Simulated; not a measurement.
# Nb4Br20, PBE: a self-consistent calculation at fixed positions

Program: an electronic-structure code (development build), plane waves with its own PAW datasets. The cell is disordered. It was generated, and needn't be a real material.

## Input

Lengths are in Å, energies in eV and positions fractional. Keys for the starting density, mixing and convergence are left out.

```yaml
crystal:
  lattice:
    - [9.775623, 0.517971, 0.860592]
    - [0.690074, 7.903795, 1.868182]
    - [-0.036604, -6.23544, 9.176082]
  atoms:
    - { symbol: Nb, position: [0.172947, 0.736094, 0.972362] }
    - { symbol: Nb, position: [0.540032, 0.02505, 0.876266] }
    - { symbol: Nb, position: [0.198268, 0.058486, 0.406544] }
    - { symbol: Nb, position: [0.902318, 0.832748, 0.255497] }
    - { symbol: Br, position: [0.480028, 0.489543, 0.010736] }
    - { symbol: Br, position: [0.728206, 0.680935, 0.981599] }
    - { symbol: Br, position: [0.090328, 0.241459, 0.178221] }
    - { symbol: Br, position: [0.565503, 0.268536, 0.20176] }
    - { symbol: Br, position: [0.830229, 0.293595, 0.418653] }
    - { symbol: Br, position: [0.084651, 0.42363, 0.692506] }
    - { symbol: Br, position: [0.191423, 0.201881, 0.880706] }
    - { symbol: Br, position: [0.443458, 0.911413, 0.13744] }
    - { symbol: Br, position: [0.410155, 0.310627, 0.719559] }
    - { symbol: Br, position: [0.447409, 0.876915, 0.561038] }
    - { symbol: Br, position: [0.841016, 0.149274, 0.009537] }
    - { symbol: Br, position: [0.236289, 0.597761, 0.234151] }
    - { symbol: Br, position: [0.597748, 0.671717, 0.278024] }
    - { symbol: Br, position: [0.690814, 0.587392, 0.684849] }
    - { symbol: Br, position: [0.367546, 0.49274, 0.459227] }
    - { symbol: Br, position: [0.561144, 0.130352, 0.434388] }
    - { symbol: Br, position: [0.04228, 0.557011, 0.451986] }
    - { symbol: Br, position: [0.172988, 0.816099, 0.684068] }
    - { symbol: Br, position: [0.758532, 0.245425, 0.758821] }
    - { symbol: Br, position: [0.771873, 0.853455, 0.557635] }
kpoints:
  mp_grid: { grid: [2, 3, 2], shift: [0.5, 0.5, 0.0] }
magnetization:
  spin_polarized: false
scf:
  occupations: { method: fermi_dirac }
  lower_state_search: "off"
hamiltonian:
  pseudopotentials: { kind: paw }
  xc: pbe
basis:
  ecutwfc: 420
```

## Result

- Free energy: -73851.5594 eV per cell, -3077.1483 eV per atom (its zero depends on the PAW datasets)
- Energy extrapolated to zero smearing: -73850.7608 eV per cell
- Valence electrons: 192
- k-points at the start of the run: 6
- Spin: not polarised

Electrons near each atom are the smooth valence density's integral over a sphere (radii in Å: Nb 1.40, Br 1.40). The spheres may overlap, only waves up to 11 Å⁻¹ are summed, and the values aren't ionic charges.

| Atom | Electrons |
|---|---|
| Nb 1 | 10.64 |
| Nb 2 | 10.58 |
| Nb 3 | 10.64 |
| Nb 4 | 10.63 |
| Br 5 | 5.85 |
| Br 6 | 5.86 |
| Br 7 | 5.84 |
| Br 8 | 5.82 |
| Br 9 | 5.82 |
| Br 10 | 5.87 |
| Br 11 | 5.83 |
| Br 12 | 5.87 |
| Br 13 | 5.83 |
| Br 14 | 5.84 |
| Br 15 | 5.83 |
| Br 16 | 5.84 |
| Br 17 | 5.85 |
| Br 18 | 5.82 |
| Br 19 | 5.82 |
| Br 20 | 5.82 |
| Br 21 | 5.82 |
| Br 22 | 5.84 |
| Br 23 | 5.80 |
| Br 24 | 5.83 |

Long-wave Fourier components of the smooth valence density, as its integral over the cell times exp(-iG·r), in electrons:

| h k l | d, Å | Re | Im |
|---|---|---|---|
| 0 0 1 | 10.314 | -1.92 | -7.37 |
| 1 0 0 | 9.656 | -10.1 | -6.79 |
| 0 1 -1 | 7.510 | -6.10 | 5.70 |
| 0 1 0 | 7.491 | 8.41 | 4.27 |
| 1 0 1 | 7.441 | -6.44 | -6.83 |
| 1 0 -1 | 6.713 | -4.60 | 8.62 |
| 1 1 0 | 6.520 | -3.32 | 8.06 |
| 1 1 -1 | 6.262 | 7.68 | 11.4 |
| 1 -1 1 | 5.642 | -1.21 | -10.3 |
| 1 -1 0 | 5.459 | -6.66 | -2.50 |
| 0 1 -2 | 5.238 | -8.22 | -5.26 |
| 0 1 1 | 5.219 | 9.78 | 0.13 |
| 0 0 2 | 5.157 | 2.36 | 10.6 |
| 1 1 1 | 4.978 | 9.56 | -3.15 |

This state isn't known to be the ground state.
